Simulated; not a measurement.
# Nb3Mn3Ge3, PBE: a self-consistent calculation at fixed positions

Program: an electronic-structure code (development build), plane waves with its own PAW datasets. The cell is disordered. It was generated, and needn't be a real material.

## Input

Lengths are in Å, energies in eV and positions fractional. Keys for the starting density, mixing and convergence are left out.

```yaml
crystal:
  lattice:
    - [4.843141, -0.828013, -0.562822]
    - [0.274937, 5.73835, -0.211786]
    - [0.074376, -0.070365, 5.238888]
  atoms:
    - { symbol: Nb, position: [0.218918, 0.599631, 0.27077] }
    - { symbol: Nb, position: [0.121823, 0.060509, 0.149824] }
    - { symbol: Nb, position: [0.46731, 0.590065, 0.789195] }
    - { symbol: Mn, position: [0.93649, 0.457061, 0.65702] }
    - { symbol: Mn, position: [0.044479, 0.020762, 0.640762] }
    - { symbol: Mn, position: [0.534333, 0.979088, 0.481336] }
    - { symbol: Ge, position: [0.696782, 0.159316, 0.887152] }
    - { symbol: Ge, position: [0.741029, 0.716066, 0.220623] }
    - { symbol: Ge, position: [0.58426, 0.328713, 0.253253] }
kpoints:
  mp_grid: { grid: [4, 3, 4], shift: [0.0, 0.5, 0.0] }
magnetization:
  spin_polarized: false
scf:
  occupations: { method: fermi_dirac }
  lower_state_search: "off"
hamiltonian:
  pseudopotentials: { kind: paw }
  xc: pbe
basis:
  ecutwfc: 420
```

## Result

- Free energy: -38232.7469 eV per cell, -4248.0830 eV per atom (its zero depends on the PAW datasets)
- Energy extrapolated to zero smearing: -38232.5395 eV per cell
- Valence electrons: 126
- k-points at the start of the run: 26
- Spin: not polarised

Electrons near each atom are the smooth valence density's integral over a sphere (radii in Å: Nb 1.40, Mn 1.40, Ge 1.40). The spheres may overlap, only waves up to 11 Å⁻¹ are summed, and the values aren't ionic charges.

| Atom | Electrons |
|---|---|
| Nb 1 | 11.62 |
| Nb 2 | 11.49 |
| Nb 3 | 11.31 |
| Mn 4 | 14.60 |
| Mn 5 | 14.49 |
| Mn 6 | 14.90 |
| Ge 7 | 13.49 |
| Ge 8 | 13.58 |
| Ge 9 | 13.61 |

Long-wave Fourier components of the smooth valence density, as its integral over the cell times exp(-iG·r), in electrons:

| h k l | d, Å | Re | Im |
|---|---|---|---|
| 0 1 0 | 5.699 | 4.14 | -4.75 |
| 0 0 1 | 5.205 | -10.3 | -5.10 |
| 1 0 0 | 4.885 | -3.78 | 14.6 |
| 0 1 -1 | 3.967 | -13.9 | -8.04 |
| 1 -1 0 | 3.954 | -3.66 | -0.64 |
| 1 0 -1 | 3.763 | -0.08 | -8.37 |
| 0 1 1 | 3.731 | 3.99 | -2.00 |
| 1 1 0 | 3.504 | 9.53 | -2.50 |
| 1 0 1 | 3.390 | -5.16 | 16.2 |
| 1 -1 -1 | 3.214 | 22.2 | 9.16 |
| 1 -1 1 | 3.087 | -2.83 | -11.5 |
| 1 1 -1 | 3.072 | 4.69 | -2.20 |
| 0 2 0 | 2.850 | 19.7 | -15.6 |
| 1 1 1 | 2.766 | 22.5 | 12.7 |

This state isn't known to be the ground state.
